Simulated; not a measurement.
# S7Tl4Au2P2, PBE: a self-consistent calculation at fixed positions

Program: an electronic-structure code (development build), plane waves with its own PAW datasets. The cell is a crystal's, with a point defect. It was generated, and needn't be a real material.

## Input

Lengths are in Å, energies in eV and positions fractional. Keys for the starting density, mixing and convergence are left out.

```yaml
crystal:
  lattice:
    - [6.294776, 0.061404, 0.00723]
    - [0.063401, 6.857329, 0.18231]
    - [-0.58974, 0.244891, 9.449456]
  atoms:
    - { symbol: S, position: [0.880999, 0.48643, 0.238993] }
    - { symbol: S, position: [0.122356, 0.986466, 0.7738] }
    - { symbol: S, position: [0.890012, 0.010939, 0.227303] }
    - { symbol: Tl, position: [0.431879, 0.252556, 0.150051] }
    - { symbol: Tl, position: [0.580787, 0.747811, 0.845786] }
    - { symbol: S, position: [0.297539, 0.248525, 0.517171] }
    - { symbol: S, position: [0.691436, 0.753946, 0.492037] }
    - { symbol: Au, position: [0.001607, 0.506305, 0.005131] }
    - { symbol: Au, position: [0.003238, 0.002956, 0.000254] }
    - { symbol: P, position: [0.28457, 0.250507, 0.732217] }
    - { symbol: P, position: [0.719034, 0.748026, 0.270024] }
    - { symbol: Tl, position: [0.786868, 0.25355, 0.543344] }
    - { symbol: Tl, position: [0.216795, 0.744535, 0.452337] }
    - { symbol: S, position: [0.561426, 0.254505, 0.84532] }
    - { symbol: S, position: [0.437729, 0.750427, 0.155248] }
kpoints:
  mp_grid: { grid: [3, 3, 2], shift: [0.5, 0.5, 0.0] }
magnetization:
  spin_polarized: false
scf:
  occupations: { method: fermi_dirac }
  lower_state_search: "off"
hamiltonian:
  pseudopotentials: { kind: paw }
  xc: pbe
basis:
  ecutwfc: 420
```

## Result

- Free energy: -79904.1484 eV per cell, -5326.9432 eV per atom (its zero depends on the PAW datasets)
- Energy extrapolated to zero smearing: -79904.1115 eV per cell
- Valence electrons: 142
- k-points at the start of the run: 10
- Spin: not polarised

Electrons near each atom are the smooth valence density's integral over a sphere (radii in Å: S 1.32, Tl 1.40, Au 1.40, P 1.39). The spheres may overlap, only waves up to 11 Å⁻¹ are summed, and the values aren't ionic charges.

| Atom | Electrons |
|---|---|
| S 1 | 5.42 |
| S 2 | 5.44 |
| S 3 | 5.44 |
| Tl 4 | 11.12 |
| Tl 5 | 11.11 |
| S 6 | 5.38 |
| S 7 | 5.32 |
| Au 8 | 17.68 |
| Au 9 | 17.89 |
| P 10 | 5.18 |
| P 11 | 5.35 |
| Tl 12 | 11.13 |
| Tl 13 | 11.14 |
| S 14 | 5.44 |
| S 15 | 5.41 |

Long-wave Fourier components of the smooth valence density, as its integral over the cell times exp(-iG·r), in electrons:

| h k l | d, Å | Re | Im |
|---|---|---|---|
| 0 0 1 | 9.440 | 22.9 | -5.89 |
| 0 1 0 | 6.849 | 4.12 | -0.06 |
| 1 0 0 | 6.282 | 15.9 | 3.10 |
| 0 1 1 | 5.689 | 4.86 | 5.29 |
| 0 1 -1 | 5.409 | -2.25 | -4.98 |
| 1 0 -1 | 5.386 | 16.3 | 4.09 |
| 1 0 1 | 5.087 | 17.0 | -3.96 |
| 0 0 2 | 4.720 | 27.5 | -1.68 |
| 1 1 0 | 4.682 | 3.28 | -3.11 |
| 1 -1 0 | 4.579 | 3.41 | -3.18 |
| 1 -1 -1 | 4.257 | 16.5 | -6.27 |
| 1 1 -1 | 4.211 | -20.0 | -1.30 |
| 1 1 1 | 4.178 | -1.89 | 2.43 |
| 1 -1 1 | 3.995 | 8.96 | 2.64 |

This state isn't known to be the ground state.
